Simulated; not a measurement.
# Bi2O4Cl2Sr2, Hartree-Fock: a self-consistent calculation at fixed positions

Program: an electronic-structure code (development build), plane waves with its own PAW datasets. The cell is a known structure type with other elements put in, at an estimated volume. It was generated, and needn't be a real material.

## Input

Lengths are in Å, energies in eV and positions fractional. Keys for the starting density, mixing and convergence are left out.

```yaml
crystal:
  lattice:
    - [5.655301, 0.0, 0.0]
    - [2.82765, -6.287448, 0.0]
    - [0.0, 0.0, -5.536068]
  atoms:
    - { symbol: Bi, position: [0.0796, 0.8408, 0.75] }
    - { symbol: Bi, position: [0.9204, 0.1592, 0.25] }
    - { symbol: O, position: [0.247, 0.0, 0.0] }
    - { symbol: O, position: [0.753, 0.0, 0.5] }
    - { symbol: O, position: [0.753, 0.0, 0.0] }
    - { symbol: O, position: [0.247, 0.0, 0.5] }
    - { symbol: Cl, position: [0.7456, 0.5088, 0.75] }
    - { symbol: Cl, position: [0.2544, 0.4912, 0.25] }
    - { symbol: Sr, position: [0.3943, 0.2114, 0.75] }
    - { symbol: Sr, position: [0.6057, 0.7886, 0.25] }
kpoints:
  mp_grid: { grid: [3, 2, 2], shift: [0, 0, 0] }
magnetization:
  spin_polarized: false
scf:
  occupations: { method: fermi_dirac, width: 0.1317 }
hamiltonian:
  pseudopotentials: { kind: paw }
  xc: hf
basis:
  ecutwfc: 420
```

## Result

The hybrid ran on the mesh above. Its free energy and density were then corrected to a 4×3×3 mesh, by adding the change that a PBE run showed between the two meshes.

- Free energy: -35903.3514 eV per cell, -3590.3351 eV per atom (its zero depends on the PAW datasets)
- Valence electrons: 88
- k-points at the start of the run: 8
- Spin: not polarised

Electrons near each atom are the smooth valence density's integral over a sphere (radii in Å: Bi 1.40, O 0.95, Cl 1.28, Sr 1.40). The spheres may overlap, only waves up to 11 Å⁻¹ are summed, and the values aren't ionic charges.

| Atom | Electrons |
|---|---|
| Bi 1 | 12.65 |
| Bi 2 | 12.65 |
| O 3 | 5.85 |
| O 4 | 5.85 |
| O 5 | 5.85 |
| O 6 | 5.85 |
| Cl 7 | 6.28 |
| Cl 8 | 6.28 |
| Sr 9 | 8.08 |
| Sr 10 | 8.08 |

Long-wave Fourier components of the smooth valence density, as its integral over the cell times exp(-iG·r), in electrons:

| h k l | d, Å | Re | Im |
|---|---|---|---|
| 0 1 0 | 6.287 | 28.2 | 0.00 |
| 1 0 0 | 5.158 | 8.69 | 0.00 |
| 1 1 0 | 5.158 | 8.69 | 0.00 |
| 0 1 1 | 4.155 | -5.52 | 0.00 |
| 0 1 -1 | 4.155 | 5.52 | 0.00 |
| 1 0 1 | 3.774 | 7.14 | 0.00 |
| 1 0 -1 | 3.774 | -7.14 | 0.00 |
| 1 1 1 | 3.774 | -7.14 | 0.00 |
| 1 1 -1 | 3.774 | 7.14 | 0.00 |
| 1 2 0 | 3.368 | 6.22 | 0.00 |
| 1 -1 0 | 3.368 | 6.22 | 0.00 |
| 0 2 0 | 3.144 | 10.9 | 0.00 |
| 1 2 1 | 2.877 | -29.8 | 0.00 |
| 1 2 -1 | 2.877 | 29.8 | 0.00 |

This state isn't known to be the ground state.
